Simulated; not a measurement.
# Lu2Rh4, r2SCAN: a self-consistent calculation at fixed positions

Program: an electronic-structure code (development build), plane waves with its own PAW datasets. The cell matches entry 1537903 of the Crystallography Open Database, at 0.971 times its volume per atom.

## Input

Lengths are in Å, energies in eV and positions fractional. Keys for the starting density, mixing and convergence are left out.

```yaml
crystal:
  lattice:
    - [0.0, 3.67498315, 3.67498315]
    - [3.67498315, 0.0, 3.67498315]
    - [3.67498315, 3.67498315, 0.0]
  atoms:
    - { symbol: Lu, position: [0.0, 0.0, 0.0] }
    - { symbol: Lu, position: [0.25, 0.25, 0.25] }
    - { symbol: Rh, position: [0.625, 0.625, 0.625] }
    - { symbol: Rh, position: [0.125, 0.625, 0.625] }
    - { symbol: Rh, position: [0.625, 0.625, 0.125] }
    - { symbol: Rh, position: [0.625, 0.125, 0.625] }
kpoints:
  mp_grid: { grid: [4, 4, 4], shift: [0.0, 0.0, 0.0] }
magnetization:
  spin_polarized: false
scf:
  occupations: { method: tetrahedron }
  lower_state_search: "off"
hamiltonian:
  pseudopotentials: { kind: paw }
  xc: r2scan
basis:
  ecutwfc: 500
```

## Result

- Free energy: -55153.0845 eV per cell, -9192.1807 eV per atom (its zero depends on the PAW datasets)
- Valence electrons: 118
- k-points at the start of the run: 8
- Spin: not polarised

Electrons near each atom are the smooth valence density's integral over a sphere (radii in Å: Lu 1.40, Rh 1.40). The spheres may overlap, only waves up to 11 Å⁻¹ are summed, and the values aren't ionic charges.

| Atom | Electrons |
|---|---|
| Lu 1 | 22.97 |
| Lu 2 | 22.97 |
| Rh 3 | 16.56 |
| Rh 4 | 16.56 |
| Rh 5 | 16.56 |
| Rh 6 | 16.56 |

Long-wave Fourier components of the smooth valence density, as the integral over the cell of the density times exp(-iG·r), in electrons:

| h k l | d, Å | Re | Im |
|---|---|---|---|
| 0 0 1 | 4.244 | 1.30 | -1.30 |
| 0 1 0 | 4.244 | 1.30 | -1.30 |
| 1 0 0 | 4.244 | 1.30 | -1.30 |
| 1 1 1 | 4.244 | 1.30 | 1.30 |
| 0 1 -1 | 2.599 | 31.2 | 0.00 |
| 1 0 -1 | 2.599 | 31.2 | 0.00 |
| 1 1 2 | 2.599 | 31.2 | 0.00 |
| 1 2 1 | 2.599 | 31.2 | 0.00 |
| 1 -1 0 | 2.599 | 31.2 | 0.00 |
| 2 1 1 | 2.599 | 31.2 | 0.00 |
| 0 1 2 | 2.216 | 24.8 | 24.8 |
| 0 2 1 | 2.216 | 24.8 | 24.8 |
| 1 0 2 | 2.216 | 24.8 | 24.8 |
| 1 1 -1 | 2.216 | 24.8 | -24.8 |

This state isn't known to be the ground state.
